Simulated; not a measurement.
# CsS2Li, r2SCAN with spin-orbit coupling: a self-consistent calculation at fixed positions

Program: an electronic-structure code (development build), plane waves with its own PAW datasets. The cell is a known structure type with other elements put in, at an estimated volume. It was generated, and needn't be a real material.

## Input

Lengths are in Å, energies in eV and positions fractional. Keys for the starting density, mixing and convergence are left out.

```yaml
crystal:
  lattice:
    - [1.969388, 3.411076, 0.0]
    - [-1.969388, 3.411076, 0.0]
    - [0.0, 0.0, 6.860946]
  atoms:
    - { symbol: Cs, position: [0.0, 0.0, 0.0] }
    - { symbol: S, position: [0.3333, 0.3334, 0.2247] }
    - { symbol: S, position: [0.6667, 0.6666, 0.7753] }
    - { symbol: Li, position: [0.0, 0.0, 0.5] }
kpoints:
  mp_grid: { grid: [5, 5, 3], shift: [0.0, 0.0, 0.0] }
magnetization:
  noncollinear: true
  spin_orbit: true
scf:
  occupations: { method: fermi_dirac }
hamiltonian:
  pseudopotentials: { kind: paw_fr }
  xc: r2scan
basis:
  ecutwfc: 500
```

## Result

- Free energy: -7687.7056 eV per cell, -1921.9264 eV per atom (its zero depends on the PAW datasets)
- Energy extrapolated to zero smearing: -7687.6147 eV per cell
- Valence electrons: 24
- k-points at the start of the run: 24
- Spin: spinor wavefunctions, with every site's spin moment under 0.01 μB

Electrons near each atom are the smooth valence density's integral over a sphere (radii in Å: Cs 1.40, S 1.32, Li 1.40). The spheres may overlap, only waves up to 11 Å⁻¹ are summed, and the values aren't ionic charges.

| Atom | Electrons |
|---|---|
| Cs 1 | 6.88 |
| S 2 | 5.28 |
| S 3 | 5.28 |
| Li 4 | 2.30 |

Long-wave Fourier components of the smooth valence density, as its integral over the cell times exp(-iG·r), in electrons:

| h k l | d, Å | Re | Im |
|---|---|---|---|
| 0 0 1 | 6.861 | 6.19 | 0.00 |
| 0 0 2 | 3.430 | -0.53 | 0.00 |
| 0 1 0 | 3.411 | 2.37 | 0.00 |
| 1 1 0 | 3.411 | 2.38 | 0.00 |
| 1 0 0 | 3.411 | 2.38 | 0.00 |
| 0 1 1 | 3.054 | -3.80 | 0.00 |
| 0 1 -1 | 3.054 | 5.49 | 0.00 |
| 1 0 1 | 3.054 | -3.80 | 0.00 |
| 1 0 -1 | 3.054 | 5.49 | 0.00 |
| 1 1 1 | 3.054 | 5.49 | 0.00 |
| 1 1 -1 | 3.054 | -3.80 | 0.00 |
| 0 1 2 | 2.419 | 3.83 | 0.00 |
| 0 1 -2 | 2.419 | 5.77 | 0.00 |
| 1 0 2 | 2.419 | 3.83 | 0.00 |

A later search on this cell and these settings reached a state 18 meV per atom lower, so the state above isn't the ground state.
